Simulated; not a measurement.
# As2P2O10, a composed functional: a self-consistent calculation at fixed positions

Program: an electronic-structure code (development build), plane waves with its own PAW datasets. The cell is a known structure type with other elements put in, at an estimated volume. It was generated, and needn't be a real material.

## Input

Lengths are in Å, energies in eV and positions fractional. Keys for the starting density, mixing and convergence are left out.

```yaml
crystal:
  lattice:
    - [3.27469, 3.873595, 0.0]
    - [3.27469, -3.873595, 0.0]
    - [2.968206, 0.0, -6.112767]
  atoms:
    - { symbol: As, position: [0.0, 0.0, 0.0] }
    - { symbol: As, position: [0.0, 0.0, 0.5] }
    - { symbol: P, position: [0.3348, 0.6652, 0.75] }
    - { symbol: P, position: [0.6652, 0.3348, 0.25] }
    - { symbol: O, position: [0.8635, 0.3133, 0.3746] }
    - { symbol: O, position: [0.6867, 0.1365, 0.1254] }
    - { symbol: O, position: [0.1365, 0.6867, 0.6254] }
    - { symbol: O, position: [0.3133, 0.8635, 0.8746] }
    - { symbol: O, position: [0.6288, 0.7408, 0.5988] }
    - { symbol: O, position: [0.2592, 0.3712, 0.9012] }
    - { symbol: O, position: [0.3712, 0.2592, 0.4012] }
    - { symbol: O, position: [0.7408, 0.6288, 0.0988] }
    - { symbol: O, position: [0.9105, 0.0895, 0.75] }
    - { symbol: O, position: [0.0895, 0.9105, 0.25] }
kpoints:
  mp_grid: { grid: [4, 4, 3], shift: [0.5, 0.5, 0.0] }
magnetization:
  spin_polarized: false
scf:
  occupations: { method: fermi_dirac, width: 0.0442 }
  lower_state_search: "off"
hamiltonian:
  pseudopotentials: { kind: paw }
  xc: { exchange: r2scan, correlation: pbesol }
basis:
  ecutwfc: 500
```

## Result

- Free energy: -16960.1282 eV per cell, -1211.4377 eV per atom (its zero depends on the PAW datasets)
- Energy extrapolated to zero smearing: -16960.1282 eV per cell
- Valence electrons: 100
- k-points at the start of the run: 16
- Spin: not polarised

Electrons near each atom are the smooth valence density's integral over a sphere (radii in Å: As 1.40, P 1.39, O 0.95). The spheres may overlap, only waves up to 11 Å⁻¹ are summed, and the values aren't ionic charges.

| Atom | Electrons |
|---|---|
| As 1 | 15.28 |
| As 2 | 15.28 |
| P 3 | 11.11 |
| P 4 | 11.11 |
| O 5 | 6.03 |
| O 6 | 6.03 |
| O 7 | 6.03 |
| O 8 | 6.03 |
| O 9 | 6.06 |
| O 10 | 6.06 |
| O 11 | 6.06 |
| O 12 | 6.06 |
| O 13 | 5.78 |
| O 14 | 5.78 |

Long-wave Fourier components of the smooth valence density, as the integral over the cell of the density times exp(-iG·r), in electrons:

| h k l | d, Å | Re | Im |
|---|---|---|---|
| 0 1 0 | 4.690 | 24.9 | 0.00 |
| 1 0 0 | 4.690 | 24.9 | 0.00 |
| 0 1 1 | 4.566 | -11.1 | 0.00 |
| 1 0 1 | 4.566 | 11.1 | 0.00 |
| 1 -1 0 | 3.874 | 20.3 | 0.00 |
| 1 -1 1 | 3.272 | -14.5 | 0.00 |
| 1 -1 -1 | 3.272 | 14.5 | 0.00 |
| 0 1 -1 | 3.219 | 12.7 | 0.00 |
| 1 0 -1 | 3.219 | -12.7 | 0.00 |
| 0 1 2 | 3.101 | 27.7 | 0.00 |
| 1 0 2 | 3.101 | 27.7 | 0.00 |
| 0 0 2 | 3.056 | 13.0 | 0.00 |
| 1 1 0 | 2.946 | 26.5 | 0.00 |
| 1 1 2 | 2.825 | 6.94 | 0.00 |

This state isn't known to be the ground state.
